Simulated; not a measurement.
# W4Te8, revPBE: a self-consistent calculation at fixed positions

Program: an electronic-structure code (development build), plane waves with its own PAW datasets. The cell is strained, with displaced atoms. It was generated, and needn't be a real material.

## Input

Lengths are in Å, energies in eV and positions fractional. Keys for the starting density, mixing and convergence are left out.

```yaml
crystal:
  lattice:
    - [6.421318, -0.008243, -0.011654]
    - [-0.004587, 3.565248, -0.00803]
    - [-0.026102, -0.032318, 14.382764]
  atoms:
    - { symbol: W, position: [0.539399, 0.064246, 0.978976] }
    - { symbol: W, position: [0.445953, 0.524107, 0.484117] }
    - { symbol: W, position: [0.93844, 0.467215, 0.985575] }
    - { symbol: W, position: [0.092168, 0.04409, 0.477169] }
    - { symbol: Te, position: [0.288941, 0.54768, 0.089515] }
    - { symbol: Te, position: [0.678702, 0.025874, 0.606109] }
    - { symbol: Te, position: [0.364312, 0.949361, 0.338103] }
    - { symbol: Te, position: [0.651419, 0.459943, 0.826752] }
    - { symbol: Te, position: [0.861737, 0.497225, 0.385393] }
    - { symbol: Te, position: [0.144901, 0.0025, 0.905334] }
    - { symbol: Te, position: [0.768548, 0.016729, 0.153084] }
    - { symbol: Te, position: [0.22832, 0.519562, 0.651804] }
kpoints:
  mp_grid: { grid: [3, 5, 2], shift: [0.5, 0.0, 0.0] }
magnetization:
  spin_polarized: false
scf:
  occupations: { method: fermi_dirac }
  lower_state_search: "off"
hamiltonian:
  pseudopotentials: { kind: paw }
  xc: revpbe
basis:
  ecutwfc: 420
```

## Result

- Free energy: -97462.3073 eV per cell, -8121.8589 eV per atom (its zero depends on the PAW datasets)
- Energy extrapolated to zero smearing: -97462.2183 eV per cell
- Valence electrons: 184
- k-points at the start of the run: 16
- Spin: not polarised

Electrons near each atom are the smooth valence density's integral over a sphere (radii in Å: W 1.40, Te 1.40). The spheres may overlap, only waves up to 11 Å⁻¹ are summed, and the values aren't ionic charges.

| Atom | Electrons |
|---|---|
| W 1 | 12.22 |
| W 2 | 12.27 |
| W 3 | 12.48 |
| W 4 | 12.30 |
| Te 5 | 14.16 |
| Te 6 | 14.04 |
| Te 7 | 14.18 |
| Te 8 | 14.07 |
| Te 9 | 14.23 |
| Te 10 | 14.45 |
| Te 11 | 13.98 |
| Te 12 | 14.00 |

Long-wave Fourier components of the smooth valence density, as its integral over the cell times exp(-iG·r), in electrons:

| h k l | d, Å | Re | Im |
|---|---|---|---|
| 0 0 1 | 14.383 | 1.09 | -0.02 |
| 0 0 2 | 7.191 | 40.5 | 9.62 |
| 1 0 0 | 6.421 | -7.35 | -3.50 |
| 1 0 -1 | 5.871 | 4.14 | 8.87 |
| 1 0 1 | 5.856 | 3.59 | 2.88 |
| 1 0 -2 | 4.798 | 5.90 | -16.1 |
| 0 0 3 | 4.794 | 8.34 | -2.21 |
| 1 0 2 | 4.781 | 7.26 | -2.89 |
| 1 0 -3 | 3.848 | 4.38 | -12.7 |
| 1 0 3 | 3.835 | -1.32 | -15.1 |
| 0 0 4 | 3.596 | -30.5 | 7.67 |
| 0 1 0 | 3.565 | -0.64 | -4.38 |
| 0 1 -1 | 3.464 | -4.49 | 5.59 |
| 0 1 1 | 3.457 | 7.91 | -14.4 |

This state isn't known to be the ground state.
